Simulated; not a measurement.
# Mo2C2O6, PBE: a self-consistent calculation at fixed positions

Program: an electronic-structure code (development build), plane waves with its own PAW datasets. The cell is a known structure type with other elements put in, at an estimated volume. It was generated, and needn't be a real material.

## Input

Lengths are in Å, energies in eV and positions fractional. Keys for the starting density, mixing and convergence are left out.

```yaml
crystal:
  lattice:
    - [2.433159, 4.214352, 0.0]
    - [-2.433159, 4.214352, 0.0]
    - [0.0, -2.809568, 5.332144]
  atoms:
    - { symbol: Mo, position: [0.0, 0.0, 0.0] }
    - { symbol: Mo, position: [0.5, 0.5, 0.5] }
    - { symbol: C, position: [0.25, 0.25, 0.75] }
    - { symbol: C, position: [0.75, 0.75, 0.25] }
    - { symbol: O, position: [0.5245, 0.9755, 0.75] }
    - { symbol: O, position: [0.25, 0.5245, 0.75] }
    - { symbol: O, position: [0.9755, 0.25, 0.75] }
    - { symbol: O, position: [0.4755, 0.0245, 0.25] }
    - { symbol: O, position: [0.75, 0.4755, 0.25] }
    - { symbol: O, position: [0.0245, 0.75, 0.25] }
kpoints:
  mp_grid: { grid: [5, 5, 4], shift: [0.0, 0.0, 0.0] }
magnetization:
  spin_polarized: false
scf:
  occupations: { method: fermi_dirac }
  lower_state_search: "off"
hamiltonian:
  pseudopotentials: { kind: paw }
  xc: pbe
basis:
  ecutwfc: 420
```

## Result

- Free energy: -13811.4512 eV per cell, -1381.1451 eV per atom (its zero depends on the PAW datasets)
- Energy extrapolated to zero smearing: -13811.2380 eV per cell
- Valence electrons: 72
- k-points at the start of the run: 33
- Spin: not polarised

Electrons near each atom are the smooth valence density's integral over a sphere (radii in Å: Mo 1.40, C 1.06, O 0.95). The spheres may overlap, only waves up to 11 Å⁻¹ are summed, and the values aren't ionic charges.

| Atom | Electrons |
|---|---|
| Mo 1 | 12.48 |
| Mo 2 | 12.48 |
| C 3 | 5.43 |
| C 4 | 5.43 |
| O 5 | 5.89 |
| O 6 | 5.89 |
| O 7 | 5.89 |
| O 8 | 5.89 |
| O 9 | 5.89 |
| O 10 | 5.89 |

Long-wave Fourier components of the smooth valence density, as its integral over the cell times exp(-iG·r), in electrons:

| h k l | d, Å | Re | Im |
|---|---|---|---|
| 1 1 0 | 3.728 | 6.73 | 0.00 |
| 0 1 -1 | 3.728 | 6.73 | 0.00 |
| 1 0 -1 | 3.728 | 6.73 | 0.00 |
| 0 1 1 | 2.901 | 24.8 | 0.00 |
| 1 0 1 | 2.901 | 24.8 | 0.00 |
| 1 1 -2 | 2.901 | 24.8 | 0.00 |
| 0 0 2 | 2.666 | -14.1 | 0.00 |
| 1 2 -1 | 2.433 | 5.62 | 0.00 |
| 2 1 -1 | 2.433 | 5.62 | 0.00 |
| 1 -1 0 | 2.433 | 5.62 | 0.00 |
| 1 2 0 | 2.214 | -15.5 | 0.00 |
| 1 2 -2 | 2.214 | 15.5 | 0.00 |
| 2 1 0 | 2.214 | 15.5 | 0.00 |
| 2 1 -2 | 2.214 | -15.5 | 0.00 |

This state isn't known to be the ground state.
